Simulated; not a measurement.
# Pb2Au2O12Cu4Ge2, r2SCAN: a self-consistent calculation at fixed positions

Program: an electronic-structure code (development build), plane waves with its own PAW datasets. The cell is a stack of two films. It was generated, and needn't be a real material.

## Input

Lengths are in Å, energies in eV and positions fractional. Keys for the starting density, mixing and convergence are left out.

```yaml
crystal:
  lattice:
    - [6.01261, -0.028344, 0.000681]
    - [-2.495969, -4.894181, -0.007937]
    - [0.00107, 0.014784, 9.493759]
  atoms:
    - { symbol: Pb, position: [0.785855, 0.57903, 0.089205] }
    - { symbol: Pb, position: [0.606297, 0.991472, 0.287437] }
    - { symbol: Au, position: [0.008659, 0.688837, 0.408537] }
    - { symbol: Au, position: [0.188099, 0.282793, 0.187077] }
    - { symbol: O, position: [0.266502, 0.071256, 0.347044] }
    - { symbol: O, position: [0.128952, 0.99828, 0.028983] }
    - { symbol: O, position: [0.121983, 0.508905, 0.028759] }
    - { symbol: O, position: [0.260655, 0.578253, 0.342776] }
    - { symbol: Cu, position: [0.756981, 0.671943, 0.684803], spin: 1.0 }
    - { symbol: Cu, position: [0.254747, 0.164611, 0.686406], spin: 1.0 }
    - { symbol: Cu, position: [0.488665, 0.528636, 0.929749], spin: 1.0 }
    - { symbol: Cu, position: [0.253015, 0.667814, 0.683606], spin: 1.0 }
    - { symbol: Ge, position: [0.805867, 0.186922, 0.86645] }
    - { symbol: Ge, position: [0.699383, 0.135143, 0.495146] }
    - { symbol: O, position: [0.158063, 0.868616, 0.814814] }
    - { symbol: O, position: [0.644754, 0.365043, 0.821536] }
    - { symbol: O, position: [0.404302, 0.98779, 0.569382] }
    - { symbol: O, position: [0.642288, 0.850138, 0.819386] }
    - { symbol: O, position: [0.350809, 0.451453, 0.553315] }
    - { symbol: O, position: [0.864089, 0.475503, 0.550484] }
    - { symbol: O, position: [0.099276, 0.330233, 0.801232] }
    - { symbol: O, position: [0.858421, 0.949978, 0.548294] }
kpoints:
  mp_grid: { grid: [4, 4, 2], shift: [0.0, 0.5, 0.5] }
magnetization:
  spin_polarized: true
scf:
  occupations: { method: gaussian, width: 0.0125 }
hamiltonian:
  pseudopotentials: { kind: paw }
  xc: r2scan
basis:
  ecutwfc: 500
```

## Result

- Free energy: -92095.1881 eV per cell, -4186.1449 eV per atom (its zero depends on the PAW datasets)
- Energy extrapolated to zero smearing: -92095.1878 eV per cell
- Valence electrons: 242
- k-points at the start of the run: 16
- Spin: collinear

Electrons near each atom are the smooth valence density's integral over a sphere (radii in Å: Pb 1.40, Au 1.40, O 0.95, Cu 1.40, Ge 1.40). The spheres may overlap, only waves up to 11 Å⁻¹ are summed, and the values aren't ionic charges. The spin moments are the program's own, from other spheres that don't overlap.

| Atom | Electrons | Spin moment, μB |
|---|---|---|
| Pb 1 | 12.06 | 0.00 |
| Pb 2 | 12.35 | 0.00 |
| Au 3 | 18.54 | -0.05 |
| Au 4 | 17.96 | -0.01 |
| O 5 | 5.60 | 0.00 |
| O 6 | 5.47 | -0.01 |
| O 7 | 5.52 | -0.03 |
| O 8 | 5.61 | 0.02 |
| Cu 9 | 19.15 | 0.57 |
| Cu 10 | 19.29 | -0.16 |
| Cu 11 | 19.14 | 0.01 |
| Cu 12 | 19.13 | -0.26 |
| Ge 13 | 14.77 | -0.01 |
| Ge 14 | 15.15 | 0.00 |
| O 15 | 5.54 | -0.01 |
| O 16 | 5.84 | 0.04 |
| O 17 | 5.81 | -0.03 |
| O 18 | 5.83 | 0.04 |
| O 19 | 5.52 | 0.16 |
| O 20 | 6.02 | 0.03 |
| O 21 | 5.83 | -0.04 |
| O 22 | 5.76 | 0.05 |

Long-wave Fourier components of the smooth valence density, as its integral over the cell times exp(-iG·r), in electrons:

| h k l | d, Å | Re | Im |
|---|---|---|---|
| 0 0 1 | 9.494 | -17.7 | 39.8 |
| 1 0 0 | 5.369 | 5.61 | -11.1 |
| 0 1 0 | 4.906 | -18.8 | 3.14 |
| 1 -1 0 | 4.876 | 11.5 | -1.43 |
| 0 0 2 | 4.747 | -14.8 | -5.14 |
| 1 0 -1 | 4.676 | -3.33 | 14.0 |
| 1 0 1 | 4.671 | -11.4 | -9.19 |
| 0 1 -1 | 4.364 | -12.7 | -5.07 |
| 0 1 1 | 4.353 | -31.1 | -23.0 |
| 1 -1 1 | 4.341 | 29.6 | 23.1 |
| 1 -1 -1 | 4.334 | 24.6 | -0.01 |
| 1 0 -2 | 3.558 | 19.5 | 31.5 |
| 1 0 2 | 3.554 | -17.5 | 17.0 |
| 0 1 -2 | 3.417 | -11.4 | -4.49 |

This state isn't known to be the ground state.
